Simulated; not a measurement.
# Ni2Te3Sb, r2SCAN with spin-orbit coupling: a self-consistent calculation at fixed positions

Program: an electronic-structure code (development build), plane waves with its own PAW datasets. The cell is a crystal's, with a point defect. It was generated, and needn't be a real material.

## Input

Lengths are in Å, energies in eV and positions fractional. Keys for the starting density, mixing and convergence are left out.

```yaml
crystal:
  lattice:
    - [3.62928, -0.142285, -5.19389]
    - [-1.871211, 3.269316, 0.048641]
    - [3.589783, -0.011164, 5.165066]
  atoms:
    - { symbol: Ni, position: [0.99798, 0.004624, 0.995365] }
    - { symbol: Ni, position: [0.484674, 7.5e-05, 0.485488] }
    - { symbol: Te, position: [0.042957, 0.682628, 0.295568] }
    - { symbol: Te, position: [0.539399, 0.666496, 0.797106] }
    - { symbol: Sb, position: [0.463631, 0.341509, 0.207059] }
    - { symbol: Te, position: [0.957045, 0.323976, 0.709936] }
kpoints:
  mp_grid: { grid: [4, 6, 4], shift: [0.5, 0.0, 0.0] }
magnetization:
  noncollinear: true
  spin_orbit: true
scf:
  occupations: { method: gaussian, width: 0.0145 }
hamiltonian:
  pseudopotentials: { kind: paw_fr }
  xc: r2scan
basis:
  ecutwfc: 500
```

## Result

- Free energy: -39126.5756 eV per cell, -6521.0959 eV per atom (its zero depends on the PAW datasets)
- Energy extrapolated to zero smearing: -39126.5754 eV per cell
- Valence electrons: 99
- k-points at the start of the run: 48
- Spin: spinor wavefunctions, with every site's spin moment under 0.01 μB

Electrons near each atom are the smooth valence density's integral over a sphere (radii in Å: Ni 1.38, Te 1.40, Sb 1.40). The spheres may overlap, only waves up to 11 Å⁻¹ are summed, and the values aren't ionic charges.

| Atom | Electrons |
|---|---|
| Ni 1 | 18.22 |
| Ni 2 | 18.22 |
| Te 3 | 14.26 |
| Te 4 | 14.24 |
| Sb 5 | 13.21 |
| Te 6 | 14.23 |

Long-wave Fourier components of the smooth valence density, as its integral over the cell times exp(-iG·r), in electrons:

| h k l | d, Å | Re | Im |
|---|---|---|---|
| 0 0 1 | 5.327 | 0.20 | -0.20 |
| 1 0 0 | 5.298 | 0.64 | -0.95 |
| 1 0 -1 | 5.178 | 31.4 | 0.63 |
| 1 -1 0 | 3.569 | 0.76 | -0.41 |
| 0 1 -1 | 3.510 | -2.14 | 0.85 |
| 0 1 0 | 3.228 | 9.63 | 0.51 |
| 1 -1 1 | 3.206 | 7.72 | 4.08 |
| 1 0 1 | 3.095 | 8.32 | 3.10 |
| 1 0 -2 | 3.023 | -0.75 | 0.42 |
| 2 0 -1 | 3.007 | 1.56 | -1.85 |
| 1 -1 -1 | 2.771 | 56.8 | 1.02 |
| 2 -1 0 | 2.749 | -2.97 | 2.60 |
| 1 1 -1 | 2.709 | -3.31 | -0.43 |
| 0 1 -2 | 2.703 | 54.6 | -3.52 |

This state isn't known to be the ground state.
